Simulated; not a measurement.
# Mg4As4Ca2, r2SCAN: a self-consistent calculation at fixed positions

Program: an electronic-structure code (development build), plane waves with its own PAW datasets. The cell is a known structure type with other elements put in, at an estimated volume. It was generated, and needn't be a real material.

## Input

Lengths are in Å, energies in eV and positions fractional. Keys for the starting density, mixing and convergence are left out.

```yaml
crystal:
  lattice:
    - [3.9329, 0.0, 0.0]
    - [-1.96645, 3.405994, 0.0]
    - [0.0, 0.0, 16.805983]
  atoms:
    - { symbol: Mg, position: [0.33333, 0.66667, 0.17198] }
    - { symbol: Mg, position: [0.66667, 0.33333, 0.67198] }
    - { symbol: Mg, position: [0.33333, 0.66667, 0.32802] }
    - { symbol: Mg, position: [0.66667, 0.33333, 0.82802] }
    - { symbol: As, position: [0.33333, 0.66667, 0.60362] }
    - { symbol: As, position: [0.66667, 0.33333, 0.10362] }
    - { symbol: As, position: [0.33333, 0.66667, 0.89638] }
    - { symbol: As, position: [0.66667, 0.33333, 0.39638] }
    - { symbol: Ca, position: [0.0, 0.0, 0.0] }
    - { symbol: Ca, position: [0.0, 0.0, 0.5] }
kpoints:
  mp_grid: { grid: [5, 5, 1], shift: [0.0, 0.0, 0.5] }
magnetization:
  spin_polarized: false
scf:
  occupations: { method: fermi_dirac }
  lower_state_search: "off"
hamiltonian:
  pseudopotentials: { kind: paw }
  xc: r2scan
basis:
  ecutwfc: 500
```

## Result

- Free energy: -30812.8751 eV per cell, -3081.2875 eV per atom (its zero depends on the PAW datasets)
- Energy extrapolated to zero smearing: -30812.7957 eV per cell
- Valence electrons: 120
- k-points at the start of the run: 5
- Spin: not polarised

Electrons near each atom are the smooth valence density's integral over a sphere (radii in Å: Mg 1.40, As 1.40, Ca 1.40). The spheres may overlap, only waves up to 11 Å⁻¹ are summed, and the values aren't ionic charges.

| Atom | Electrons |
|---|---|
| Mg 1 | 9.08 |
| Mg 2 | 9.08 |
| Mg 3 | 9.08 |
| Mg 4 | 9.08 |
| As 5 | 14.32 |
| As 6 | 14.32 |
| As 7 | 14.32 |
| As 8 | 14.32 |
| Ca 9 | 8.58 |
| Ca 10 | 8.58 |

Long-wave Fourier components of the smooth valence density, as the integral over the cell of the density times exp(-iG·r), in electrons:

| h k l | d, Å | Re | Im |
|---|---|---|---|
| 0 0 2 | 8.403 | 12.4 | 0.00 |
| 0 0 4 | 4.202 | -40.3 | 0.00 |
| 1 0 0 | 3.406 | -24.5 | 0.00 |
| 0 1 0 | 3.406 | -24.5 | 0.00 |
| 1 -1 0 | 3.406 | -24.5 | 0.00 |
| 1 0 1 | 3.338 | 0.35 | 0.00 |
| 1 0 -1 | 3.338 | -0.35 | 0.00 |
| 0 1 1 | 3.338 | -0.35 | 0.00 |
| 0 1 -1 | 3.338 | 0.35 | 0.00 |
| 1 -1 1 | 3.338 | -0.35 | 0.00 |
| 1 -1 -1 | 3.338 | 0.35 | 0.00 |
| 1 0 2 | 3.156 | 14.2 | 0.00 |
| 1 0 -2 | 3.156 | 14.2 | 0.00 |
| 0 1 2 | 3.156 | 14.2 | 0.00 |

This state isn't known to be the ground state.
